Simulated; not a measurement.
# Zn8Se7, r2SCAN: a self-consistent calculation at fixed positions

Program: an electronic-structure code (development build), plane waves with its own PAW datasets. The cell is a crystal's, with a point defect. It was generated, and needn't be a real material.

## Input

Lengths are in Å, energies in eV and positions fractional. Keys for the starting density, mixing and convergence are left out.

```yaml
crystal:
  lattice:
    - [0.0, 5.64215666, 5.64215666]
    - [5.64215666, 0.0, 5.64215666]
    - [5.64215666, 5.64215666, 0.0]
  atoms:
    - { symbol: Zn, position: [0.0, 0.0, 0.0] }
    - { symbol: Zn, position: [0.0, 0.0, 0.5] }
    - { symbol: Zn, position: [0.0, 0.5, 0.0] }
    - { symbol: Zn, position: [0.0, 0.5, 0.5], spin: 0.25 }
    - { symbol: Zn, position: [0.5, 0.0, 0.0] }
    - { symbol: Zn, position: [0.5, 0.0, 0.5], spin: 0.25 }
    - { symbol: Zn, position: [0.5, 0.5, 0.0], spin: 0.25 }
    - { symbol: Zn, position: [0.5, 0.5, 0.5], spin: 0.25 }
    - { symbol: Se, position: [0.125, 0.125, 0.125] }
    - { symbol: Se, position: [0.125, 0.125, 0.625] }
    - { symbol: Se, position: [0.125, 0.625, 0.125] }
    - { symbol: Se, position: [0.125, 0.625, 0.625] }
    - { symbol: Se, position: [0.625, 0.125, 0.125] }
    - { symbol: Se, position: [0.625, 0.125, 0.625] }
    - { symbol: Se, position: [0.625, 0.625, 0.125] }
kpoints:
  mp_grid: { grid: [3, 3, 3], shift: [0.0, 0.0, 0.0] }
magnetization:
  spin_polarized: true
scf:
  occupations: { method: gaussian, width: 0.0203 }
hamiltonian:
  pseudopotentials: { kind: paw }
  xc: r2scan
basis:
  ecutwfc: 500
total_charge: 1
```

## Result

- Free energy: -64968.3858 eV per cell, -4331.2257 eV per atom (its zero depends on the PAW datasets)
- Energy extrapolated to zero smearing: -64968.3852 eV per cell
- Valence electrons: 207
- k-points at the start of the run: 4
- Spin: collinear, with every site's spin moment under 0.01 μB

Electrons near each atom are the smooth valence density's integral over a sphere (radii in Å: Zn 1.40, Se 1.40). The spheres may overlap, only waves up to 11 Å⁻¹ are summed, and the values aren't ionic charges.

| Atom | Electrons |
|---|---|
| Zn 1 | 11.27 |
| Zn 2 | 11.27 |
| Zn 3 | 11.27 |
| Zn 4 | 11.06 |
| Zn 5 | 11.27 |
| Zn 6 | 11.06 |
| Zn 7 | 11.06 |
| Zn 8 | 11.06 |
| Se 9 | 15.16 |
| Se 10 | 15.13 |
| Se 11 | 15.13 |
| Se 12 | 15.13 |
| Se 13 | 15.13 |
| Se 14 | 15.13 |
| Se 15 | 15.13 |

Long-wave Fourier components of the smooth valence density, as its integral over the cell times exp(-iG·r), in electrons:

| h k l | d, Å | Re | Im |
|---|---|---|---|
| 0 1 0 | 6.515 | 10.5 | -10.4 |
| 1 0 0 | 6.515 | 10.5 | -10.4 |
| 0 0 1 | 6.515 | 10.5 | -10.4 |
| 1 1 1 | 6.515 | -10.5 | -10.4 |
| 0 1 1 | 5.642 | 0.00 | 14.2 |
| 1 0 1 | 5.642 | 0.00 | 14.2 |
| 1 1 0 | 5.642 | 0.00 | 14.2 |
| 0 1 -1 | 3.990 | -12.7 | 0.00 |
| 1 0 -1 | 3.990 | -12.7 | 0.00 |
| 1 1 2 | 3.990 | 12.7 | 0.00 |
| 1 2 1 | 3.990 | 12.7 | 0.00 |
| 1 -1 0 | 3.990 | -12.7 | 0.00 |
| 2 1 1 | 3.990 | 12.7 | 0.00 |
| 0 2 1 | 3.402 | -8.30 | -8.33 |

This state isn't known to be the ground state.
